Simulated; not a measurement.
# Rh3CaB2, PBE: a self-consistent calculation at fixed positions

Program: an electronic-structure code (development build), plane waves with its own PAW datasets. The cell is strained, with displaced atoms. It was generated, and needn't be a real material.

## Input

Lengths are in Å, energies in eV and positions fractional. Keys for the starting density, mixing and convergence are left out.

```yaml
crystal:
  lattice:
    - [5.579961, 0.101566, -0.033495]
    - [-2.702022, 4.549926, 0.074609]
    - [-0.017614, 0.035134, 2.719606]
  atoms:
    - { symbol: Rh, position: [0.433062, 0.992893, 0.009673] }
    - { symbol: Rh, position: [0.540646, 0.506216, 0.951429] }
    - { symbol: Rh, position: [0.037243, 0.536099, 0.950591] }
    - { symbol: Ca, position: [0.039135, 0.006562, 0.52635] }
    - { symbol: B, position: [0.371126, 0.688539, 0.54782] }
    - { symbol: B, position: [0.646406, 0.34104, 0.531534] }
kpoints:
  mp_grid: { grid: [4, 4, 7], shift: [0.5, 0.5, 0.5] }
magnetization:
  spin_polarized: false
scf:
  occupations: { method: cold, width: 0.0171 }
  lower_state_search: "off"
hamiltonian:
  pseudopotentials: { kind: paw }
  xc: pbe
basis:
  ecutwfc: 420
```

## Result

- Free energy: -21336.3442 eV per cell, -3556.0574 eV per atom (its zero depends on the PAW datasets)
- Energy extrapolated to zero smearing: -21336.3441 eV per cell
- Valence electrons: 67
- k-points at the start of the run: 56
- Spin: not polarised

Electrons near each atom are the smooth valence density's integral over a sphere (radii in Å: Rh 1.40, Ca 1.40, B 1.15). The spheres may overlap, only waves up to 11 Å⁻¹ are summed, and the values aren't ionic charges.

| Atom | Electrons |
|---|---|
| Rh 1 | 17.32 |
| Rh 2 | 17.38 |
| Rh 3 | 16.92 |
| Ca 4 | 8.94 |
| B 5 | 3.67 |
| B 6 | 3.94 |

Long-wave Fourier components of the smooth valence density, as its integral over the cell times exp(-iG·r), in electrons:

| h k l | d, Å | Re | Im |
|---|---|---|---|
| 1 0 0 | 4.850 | -8.17 | -7.22 |
| 1 -1 0 | 4.691 | -7.50 | -9.67 |
| 0 1 0 | 4.597 | -7.93 | 4.15 |
| 2 -1 0 | 2.788 | -4.70 | 11.8 |
| 1 1 0 | 2.729 | -1.08 | -4.64 |
| 0 0 1 | 2.719 | 21.0 | 6.93 |
| 1 -2 0 | 2.644 | -2.09 | 0.17 |
| 2 0 0 | 2.425 | 24.7 | -3.92 |
| 1 -1 -1 | 2.377 | -12.2 | -4.80 |
| 1 0 1 | 2.374 | -10.9 | -1.42 |
| 1 0 -1 | 2.369 | -10.8 | -3.21 |
| 0 1 1 | 2.367 | -11.8 | -2.44 |
| 2 -2 0 | 2.345 | 24.7 | 0.06 |
| 1 -1 1 | 2.328 | -11.1 | -2.87 |

This state isn't known to be the ground state.
